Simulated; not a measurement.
# SLa, LDA: a self-consistent calculation at fixed positions

Program: an electronic-structure code (development build), plane waves with its own PAW datasets. The cell is a slab in vacuum. It was generated, and needn't be a real material.

## Input

Lengths are in Å, energies in eV and positions fractional. Keys for the starting density, mixing and convergence are left out.

```yaml
crystal:
  lattice:
    - [6.020258, 0.0, 0.0]
    - [-0.127809, -4.182774, 0.0]
    - [0.0, 0.0, 17.62553901]
  atoms:
    - { symbol: S, position: [0.691307, 0.248022, 0.48225476] }
    - { symbol: La, position: [0.21018, 0.228082, 0.51774525] }
kpoints:
  mp_grid: { grid: [3, 4, 1], shift: [0.5, 0.0, 0.0] }
magnetization:
  spin_polarized: false
scf:
  occupations: { method: fermi_dirac, width: 0.0311 }
  lower_state_search: "off"
hamiltonian:
  pseudopotentials: { kind: paw }
  xc: lda
efield:
  axis: 3
  dipole_correction: true
  amplitude: -0.274
basis:
  ecutwfc: 420
```

## Result

- Free energy: -6944.7634 eV per cell, -3472.3817 eV per atom (its zero depends on the PAW datasets)
- Energy extrapolated to zero smearing: -6944.7510 eV per cell
- Valence electrons: 17
- k-points at the start of the run: 7
- Spin: not polarised

Electrons near each atom are the smooth valence density's integral over a sphere (radii in Å: S 1.32, La 1.40). The spheres may overlap, only waves up to 11 Å⁻¹ are summed, and the values aren't ionic charges.

| Atom | Electrons |
|---|---|
| S 1 | 5.06 |
| La 2 | 8.05 |

Long-wave Fourier components of the smooth valence density, as its integral over the cell times exp(-iG·r), in electrons:

| h k l | d, Å | Re | Im |
|---|---|---|---|
| 0 0 1 | 17.625 | -16.4 | 0.51 |
| 0 0 2 | 8.813 | 14.7 | -0.89 |
| 1 0 0 | 6.017 | -0.01 | -2.64 |
| 0 0 3 | 5.875 | -12.4 | 1.10 |
| 1 0 1 | 5.695 | 1.37 | 3.00 |
| 1 0 -1 | 5.695 | -1.36 | 2.15 |
| 1 0 2 | 4.970 | -2.48 | -3.16 |
| 1 0 -2 | 4.970 | 2.51 | -1.61 |
| 0 0 4 | 4.406 | 9.84 | -1.19 |
| 1 0 3 | 4.204 | 3.21 | 3.13 |
| 1 0 -3 | 4.204 | -3.28 | 1.12 |
| 0 1 0 | 4.183 | 0.85 | -9.86 |
| 0 1 1 | 4.070 | -0.66 | 9.67 |
| 0 1 -1 | 4.070 | -0.99 | 9.51 |

This state isn't known to be the ground state.
